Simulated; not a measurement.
# B2Fe2Ru, a composed functional: a self-consistent calculation at fixed positions

Program: an electronic-structure code (development build), plane waves with its own PAW datasets. The cell is a known structure type with other elements put in, at an estimated volume. It was generated, and needn't be a real material.

## Input

Lengths are in Å, energies in eV and positions fractional. Keys for the starting density, mixing and convergence are left out.

```yaml
crystal:
  lattice:
    - [0.0, 3.252526, 0.0]
    - [3.252526, 0.0, 0.0]
    - [1.626263, 1.626263, -4.34577]
  atoms:
    - { symbol: B, position: [0.375, 0.375, 0.25] }
    - { symbol: B, position: [0.625, 0.625, 0.75] }
    - { symbol: Fe, position: [0.75, 0.25, 0.5] }
    - { symbol: Fe, position: [0.25, 0.75, 0.5] }
    - { symbol: Ru, position: [0.0, 0.0, 0.0] }
kpoints:
  mp_grid: { grid: [6, 6, 4], shift: [0.0, 0.0, 0.0] }
magnetization:
  spin_polarized: false
scf:
  occupations: { method: fermi_dirac }
  lower_state_search: "off"
hamiltonian:
  pseudopotentials: { kind: paw }
  xc: { exchange: { slater: 0.14, b88: 0.86 }, correlation: pbe }
basis:
  ecutwfc: 420
```

## Result

- Free energy: -15127.4756 eV per cell, -3025.4951 eV per atom (its zero depends on the PAW datasets)
- Energy extrapolated to zero smearing: -15127.3771 eV per cell
- Valence electrons: 54
- k-points at the start of the run: 47
- Spin: not polarised

Electrons near each atom are the smooth valence density's integral over a sphere (radii in Å: B 1.15, Fe 1.40, Ru 1.40). The spheres may overlap, only waves up to 11 Å⁻¹ are summed, and the values aren't ionic charges.

| Atom | Electrons |
|---|---|
| B 1 | 3.33 |
| B 2 | 3.33 |
| Fe 3 | 17.25 |
| Fe 4 | 17.25 |
| Ru 5 | 15.12 |

Long-wave Fourier components of the smooth valence density, as its integral over the cell times exp(-iG·r), in electrons:

| h k l | d, Å | Re | Im |
|---|---|---|---|
| 0 0 1 | 4.346 | -14.7 | 0.00 |
| 0 1 0 | 3.046 | 7.78 | 0.00 |
| 0 1 1 | 3.046 | 7.78 | 0.00 |
| 1 0 0 | 3.046 | 7.78 | 0.00 |
| 1 0 1 | 3.046 | 7.78 | 0.00 |
| 1 1 1 | 2.300 | -10.3 | 0.00 |
| 1 -1 0 | 2.300 | -10.3 | 0.00 |
| 0 0 2 | 2.173 | 23.3 | 0.00 |
| 0 1 2 | 2.163 | 7.60 | 0.00 |
| 0 1 -1 | 2.163 | 7.60 | 0.00 |
| 1 0 2 | 2.163 | 7.60 | 0.00 |
| 1 0 -1 | 2.163 | 7.60 | 0.00 |
| 1 1 0 | 2.033 | 22.7 | 0.00 |
| 1 1 2 | 2.033 | 22.7 | 0.00 |

This state isn't known to be the ground state.
